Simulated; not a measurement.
# O6Tl6Cl2C2, a composed functional: a self-consistent calculation at fixed positions

Program: an electronic-structure code (development build), plane waves with its own PAW datasets. The cell is a known structure type with other elements put in, at an estimated volume. It was generated, and needn't be a real material.

## Input

Lengths are in Å, energies in eV and positions fractional. Keys for the starting density, mixing and convergence are left out.

```yaml
crystal:
  lattice:
    - [4.002682, 6.745253, 0.0]
    - [-3.894374, 6.745253, 0.0]
    - [0.0, 0.0, 6.381789]
  atoms:
    - { symbol: O, position: [0.6764, 0.5051, 0.25] }
    - { symbol: O, position: [0.3236, 0.4949, 0.75] }
    - { symbol: O, position: [0.8114, 0.1746, 0.25] }
    - { symbol: O, position: [0.1886, 0.8254, 0.75] }
    - { symbol: O, position: [0.0142, 0.3028, 0.25] }
    - { symbol: O, position: [0.9858, 0.6972, 0.75] }
    - { symbol: Tl, position: [0.25, 0.908, 0.25] }
    - { symbol: Tl, position: [0.75, 0.092, 0.75] }
    - { symbol: Tl, position: [0.8417, 0.7471, 0.25] }
    - { symbol: Tl, position: [0.1583, 0.2529, 0.75] }
    - { symbol: Cl, position: [0.5, 0.0, 0.0] }
    - { symbol: Cl, position: [0.5, 0.0, 0.5] }
    - { symbol: C, position: [0.8303, 0.3271, 0.25] }
    - { symbol: C, position: [0.1697, 0.6729, 0.75] }
    - { symbol: Tl, position: [0.4074, 0.3437, 0.25] }
    - { symbol: Tl, position: [0.5926, 0.6563, 0.75] }
kpoints:
  mp_grid: { grid: [3, 3, 3], shift: [0.5, 0.0, 0.0] }
magnetization:
  spin_polarized: false
scf:
  occupations: { method: gaussian, width: 0.0636 }
  lower_state_search: "off"
hamiltonian:
  pseudopotentials: { kind: paw }
  xc: { exchange: r2scan, correlation: pbe }
basis:
  ecutwfc: 500
```

## Result

- Free energy: -74824.5568 eV per cell, -4676.5348 eV per atom (its zero depends on the PAW datasets)
- Energy extrapolated to zero smearing: -74824.5568 eV per cell
- Valence electrons: 136
- k-points at the start of the run: 10
- Spin: not polarised

Electrons near each atom are the smooth valence density's integral over a sphere (radii in Å: O 0.95, Tl 1.40, Cl 1.28, C 1.06). The spheres may overlap, only waves up to 11 Å⁻¹ are summed, and the values aren't ionic charges.

| Atom | Electrons |
|---|---|
| O 1 | 5.89 |
| O 2 | 5.89 |
| O 3 | 5.97 |
| O 4 | 5.97 |
| O 5 | 5.84 |
| O 6 | 5.84 |
| Tl 7 | 11.14 |
| Tl 8 | 11.14 |
| Tl 9 | 11.14 |
| Tl 10 | 11.14 |
| Cl 11 | 6.31 |
| Cl 12 | 6.31 |
| C 13 | 5.65 |
| C 14 | 5.65 |
| Tl 15 | 11.14 |
| Tl 16 | 11.14 |

Long-wave Fourier components of the smooth valence density, as its integral over the cell times exp(-iG·r), in electrons:

| h k l | d, Å | Re | Im |
|---|---|---|---|
| 1 0 0 | 6.839 | -4.77 | 0.00 |
| 0 1 0 | 6.791 | 4.93 | 0.00 |
| 1 1 0 | 6.745 | -3.52 | 0.00 |
| 1 0 1 | 4.666 | 10.1 | 0.00 |
| 1 0 -1 | 4.666 | -10.1 | 0.00 |
| 0 1 1 | 4.651 | -10.8 | 0.00 |
| 0 1 -1 | 4.651 | 10.8 | 0.00 |
| 1 1 1 | 4.636 | -10.2 | 0.00 |
| 1 1 -1 | 4.636 | 10.2 | 0.00 |
| 1 -1 0 | 3.948 | 2.18 | 0.00 |
| 2 1 0 | 3.921 | -2.04 | 0.00 |
| 1 2 0 | 3.894 | 0.92 | 0.00 |
| 2 0 0 | 3.420 | -13.0 | 0.00 |
| 0 2 0 | 3.396 | -13.1 | 0.00 |

This state isn't known to be the ground state.
